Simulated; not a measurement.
# PbLu, a composed functional: a self-consistent calculation at fixed positions

Program: an electronic-structure code (development build), plane waves with its own PAW datasets. The cell is a known structure type with other elements put in, then strained and with its atoms displaced. It was generated, and needn't be a real material.

## Input

Lengths are in Å, energies in eV and positions fractional. Keys for the starting density, mixing and convergence are left out.

```yaml
crystal:
  lattice:
    - [3.556486, 0.039091, -0.118171]
    - [0.039091, 3.647667, 0.031978]
    - [-0.118171, 0.031978, 3.582855]
  atoms:
    - { symbol: Pb, position: [0.98304, 0.028354, 0.881127] }
    - { symbol: Lu, position: [0.469102, 0.480804, 0.488544] }
kpoints:
  mp_grid: { grid: [5, 5, 5], shift: [0.5, 0.5, 0.5] }
magnetization:
  spin_polarized: false
scf:
  occupations: { method: fermi_dirac }
  lower_state_search: "off"
hamiltonian:
  pseudopotentials: { kind: paw }
  xc:
    exchange: { pbe: { weight: 1.0, kappa: 0.606, mu: 0.2631 } }
    correlation: { pbe: { weight: 1.0, beta: 0.0775 } }
basis:
  ecutwfc: 420
```

## Result

- Free energy: -26733.3980 eV per cell, -13366.6990 eV per atom (its zero depends on the PAW datasets)
- Energy extrapolated to zero smearing: -26733.3625 eV per cell
- Valence electrons: 39
- k-points at the start of the run: 63
- Spin: not polarised

Electrons near each atom are the smooth valence density's integral over a sphere (radii in Å: Pb 1.40, Lu 1.40). The spheres may overlap, only waves up to 11 Å⁻¹ are summed, and the values aren't ionic charges.

| Atom | Electrons |
|---|---|
| Pb 1 | 12.36 |
| Lu 2 | 23.06 |

Long-wave Fourier components of the smooth valence density, as its integral over the cell times exp(-iG·r), in electrons:

| h k l | d, Å | Re | Im |
|---|---|---|---|
| 0 1 0 | 3.647 | -10.0 | -3.91 |
| 0 0 1 | 3.576 | -12.3 | 4.71 |
| 1 0 0 | 3.550 | -9.66 | -2.69 |
| 1 0 -1 | 2.608 | 20.7 | -1.89 |
| 0 1 1 | 2.578 | 20.6 | 6.35 |
| 1 1 0 | 2.573 | 21.0 | 4.37 |
| 0 1 -1 | 2.530 | 19.0 | -4.11 |
| 1 -1 0 | 2.515 | 21.0 | 2.82 |
| 1 0 1 | 2.440 | 18.2 | 8.28 |
| 1 1 -1 | 2.124 | -9.75 | -6.58 |
| 1 -1 -1 | 2.118 | -9.12 | -2.09 |
| 1 1 1 | 2.055 | -8.53 | -2.13 |
| 1 -1 1 | 2.002 | -10.3 | 1.73 |
| 0 2 0 | 1.823 | 14.3 | 1.49 |

This state isn't known to be the ground state.
